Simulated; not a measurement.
# Ba4Bi4Zn2, a composed functional: a self-consistent calculation at fixed positions

Program: an electronic-structure code (development build), plane waves with its own PAW datasets. The cell is strained, with displaced atoms. It was generated, and needn't be a real material.

## Input

Lengths are in Å, energies in eV and positions fractional. Keys for the starting density, mixing and convergence are left out.

```yaml
crystal:
  lattice:
    - [-0.004753, 0.078016, 7.213591]
    - [6.913194, -3.566945, 3.561934]
    - [6.922882, 3.576655, -3.571539]
  atoms:
    - { symbol: Ba, position: [0.286512, 0.085721, 0.640471] }
    - { symbol: Ba, position: [0.693313, 0.943535, 0.329554] }
    - { symbol: Ba, position: [0.233392, 0.635353, 0.098505] }
    - { symbol: Ba, position: [0.818203, 0.333992, 0.934761] }
    - { symbol: Bi, position: [0.317685, 0.821722, 0.425897] }
    - { symbol: Bi, position: [0.715687, 0.156638, 0.627935] }
    - { symbol: Bi, position: [0.200096, 0.422733, 0.817024] }
    - { symbol: Bi, position: [0.809424, 0.598065, 0.191498] }
    - { symbol: Zn, position: [0.226781, 0.525839, 0.494909] }
    - { symbol: Zn, position: [0.753842, 0.501522, 0.485622] }
kpoints:
  mp_grid: { grid: [4, 3, 3], shift: [0.0, 0.0, 0.0] }
magnetization:
  spin_polarized: false
scf:
  occupations: { method: fermi_dirac, width: 0.0184 }
  lower_state_search: "off"
hamiltonian:
  pseudopotentials: { kind: paw }
  xc: { exchange: { slater: 0.28, b88: 0.72 }, correlation: lda }
basis:
  ecutwfc: 420
```

## Result

- Free energy: -80176.4334 eV per cell, -8017.6433 eV per atom (its zero depends on the PAW datasets)
- Energy extrapolated to zero smearing: -80176.4334 eV per cell
- Valence electrons: 124
- k-points at the start of the run: 19
- Spin: not polarised

Electrons near each atom are the smooth valence density's integral over a sphere (radii in Å: Ba 1.40, Bi 1.40, Zn 1.40). The spheres may overlap, only waves up to 11 Å⁻¹ are summed, and the values aren't ionic charges.

| Atom | Electrons |
|---|---|
| Ba 1 | 7.40 |
| Ba 2 | 7.39 |
| Ba 3 | 7.41 |
| Ba 4 | 7.38 |
| Bi 5 | 13.04 |
| Bi 6 | 13.03 |
| Bi 7 | 13.06 |
| Bi 8 | 13.10 |
| Zn 9 | 11.29 |
| Zn 10 | 11.25 |

Long-wave Fourier components of the smooth valence density, as its integral over the cell times exp(-iG·r), in electrons:

| h k l | d, Å | Re | Im |
|---|---|---|---|
| 0 1 1 | 6.918 | 25.2 | -1.24 |
| 0 0 1 | 6.405 | -27.8 | -0.19 |
| 1 0 -1 | 6.399 | 0.57 | 1.08 |
| 0 1 0 | 6.397 | -26.2 | 2.07 |
| 1 1 0 | 6.392 | -3.69 | 0.97 |
| 1 0 0 | 5.160 | 1.95 | -0.17 |
| 1 1 -1 | 5.048 | 4.20 | -0.33 |
| 1 1 1 | 4.136 | -18.6 | 5.46 |
| 1 -1 -1 | 4.136 | 23.4 | 2.57 |
| 1 0 -2 | 4.081 | -15.9 | -6.28 |
| 1 2 0 | 4.074 | 19.3 | -1.66 |
| 0 1 2 | 3.889 | -15.9 | -0.60 |
| 1 -1 -2 | 3.888 | -1.87 | -0.60 |
| 0 2 1 | 3.884 | -17.3 | 2.55 |

This state isn't known to be the ground state.
